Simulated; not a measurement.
# MgF, a composed functional: a self-consistent calculation at fixed positions

Program: an electronic-structure code (development build), plane waves with its own PAW datasets. The cell is a known structure type with other elements put in, at an estimated volume. It was generated, and needn't be a real material.

## Input

Lengths are in Å, energies in eV and positions fractional. Keys for the starting density, mixing and convergence are left out.

```yaml
crystal:
  lattice:
    - [3.284279, 0.0, 0.0]
    - [0.0, 3.284279, 0.0]
    - [0.0, 0.0, 3.284279]
  atoms:
    - { symbol: Mg, position: [0.0, 0.0, 0.0] }
    - { symbol: F, position: [0.5, 0.5, 0.5] }
kpoints:
  mp_grid: { grid: [4, 4, 4], shift: [0, 0, 0] }
magnetization:
  spin_polarized: false
scf:
  occupations: { method: fermi_dirac }
hamiltonian:
  pseudopotentials: { kind: paw }
  xc:
    exchange: pbe
    correlation: pbe
    exx: { coeff: 0.391, omega: 0.118 }
basis:
  ecutwfc: 420
```

## Result

The hybrid ran on the mesh above. Its free energy and density were then corrected to a 6×6×6 mesh, by adding the change that a PBE run showed between the two meshes.

- Free energy: -2732.0386 eV per cell, -1366.0193 eV per atom (its zero depends on the PAW datasets)
- Valence electrons: 17
- k-points at the start of the run: 10
- Spin: not polarised

Electrons near each atom are the smooth valence density's integral over a sphere (radii in Å: Mg 1.40, F 0.96). The spheres may overlap, only waves up to 11 Å⁻¹ are summed, and the values aren't ionic charges.

| Atom | Electrons |
|---|---|
| Mg 1 | 8.55 |
| F 2 | 6.68 |

Long-wave Fourier components of the smooth valence density, as its integral over the cell times exp(-iG·r), in electrons:

| h k l | d, Å | Re | Im |
|---|---|---|---|
| 0 0 1 | 3.284 | 1.44 | 0.00 |
| 0 1 0 | 3.284 | 1.44 | 0.00 |
| 1 0 0 | 3.284 | 1.44 | 0.00 |
| 0 1 1 | 2.322 | 10.9 | 0.00 |
| 0 1 -1 | 2.322 | 10.9 | 0.00 |
| 1 0 1 | 2.322 | 10.9 | 0.00 |
| 1 0 -1 | 2.322 | 10.9 | 0.00 |
| 1 1 0 | 2.322 | 10.9 | 0.00 |
| 1 -1 0 | 2.322 | 10.9 | 0.00 |
| 1 1 1 | 1.896 | 1.90 | 0.00 |
| 1 1 -1 | 1.896 | 1.90 | 0.00 |
| 1 -1 1 | 1.896 | 1.90 | 0.00 |
| 1 -1 -1 | 1.896 | 1.90 | 0.00 |
| 0 0 2 | 1.642 | 8.08 | 0.00 |

This state isn't known to be the ground state.
